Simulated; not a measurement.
# S4Br4Ta2, a composed functional: a self-consistent calculation at fixed positions

Program: an electronic-structure code (development build), plane waves with its own PAW datasets. The cell is a known structure type with other elements put in, then strained and with its atoms displaced. It was generated, and needn't be a real material.

## Input

Lengths are in Å, energies in eV and positions fractional. Keys for the starting density, mixing and convergence are left out.

```yaml
crystal:
  lattice:
    - [-0.812435, -0.070699, 6.5387]
    - [-0.341985, -5.543981, 3.339924]
    - [5.99823, -0.108194, 3.225944]
  atoms:
    - { symbol: S, position: [0.858844, 0.00747, 0.326412] }
    - { symbol: S, position: [0.145161, 0.997149, 0.67165] }
    - { symbol: Br, position: [0.424686, 0.5824, 0.243772] }
    - { symbol: Br, position: [0.978467, 0.589008, 0.771111] }
    - { symbol: Br, position: [0.561023, 0.426512, 0.765389] }
    - { symbol: Br, position: [0.011711, 0.420581, 0.226468] }
    - { symbol: Ta, position: [0.119112, 0.742051, 0.999427] }
    - { symbol: Ta, position: [0.864279, 0.26155, 0.008472] }
    - { symbol: S, position: [0.65692, 0.997493, 0.151202] }
    - { symbol: S, position: [0.346892, 0.995417, 0.847616] }
kpoints:
  mp_grid: { grid: [2, 2, 2], shift: [0, 0, 0] }
magnetization:
  spin_polarized: false
scf:
  occupations: { method: gaussian, width: 0.067 }
hamiltonian:
  pseudopotentials: { kind: paw }
  xc: { preset: r2scan0, exx: 0.182 }
basis:
  ecutwfc: 500
```

## Result

The hybrid ran on the mesh above. Its free energy and density were then corrected to a 4×3×3 mesh, by adding the change that an r2SCAN run showed between the two meshes.

- Free energy: -34683.5698 eV per cell, -3468.3570 eV per atom (its zero depends on the PAW datasets)
- Valence electrons: 78
- k-points at the start of the run: 8
- Spin: not polarised

Electrons near each atom are the smooth valence density's integral over a sphere (radii in Å: S 1.32, Br 1.40, Ta 1.40). The spheres may overlap, only waves up to 11 Å⁻¹ are summed, and the values aren't ionic charges.

| Atom | Electrons |
|---|---|
| S 1 | 5.47 |
| S 2 | 5.46 |
| Br 3 | 6.20 |
| Br 4 | 6.22 |
| Br 5 | 6.21 |
| Br 6 | 6.25 |
| Ta 7 | 11.23 |
| Ta 8 | 11.19 |
| S 9 | 5.44 |
| S 10 | 5.42 |

Long-wave Fourier components of the smooth valence density, as its integral over the cell times exp(-iG·r), in electrons:

| h k l | d, Å | Re | Im |
|---|---|---|---|
| 0 0 1 | 6.349 | 25.1 | -0.53 |
| 0 1 0 | 5.506 | -1.44 | 0.63 |
| 1 1 0 | 5.391 | 15.4 | 0.52 |
| 1 0 0 | 5.340 | 15.4 | 0.60 |
| 1 1 1 | 5.002 | 13.9 | 0.13 |
| 1 0 1 | 4.873 | 16.0 | 0.27 |
| 0 1 1 | 4.214 | -2.63 | 0.12 |
| 0 1 -1 | 4.107 | -0.55 | 0.01 |
| 1 0 -1 | 3.588 | 2.04 | 1.26 |
| 1 1 -1 | 3.569 | 1.03 | 0.91 |
| 2 1 1 | 3.266 | 8.46 | 0.60 |
| 1 1 2 | 3.242 | 7.40 | 0.43 |
| 1 0 2 | 3.182 | 9.41 | -0.39 |
| 0 0 2 | 3.174 | -3.56 | -0.49 |

This state isn't known to be the ground state.
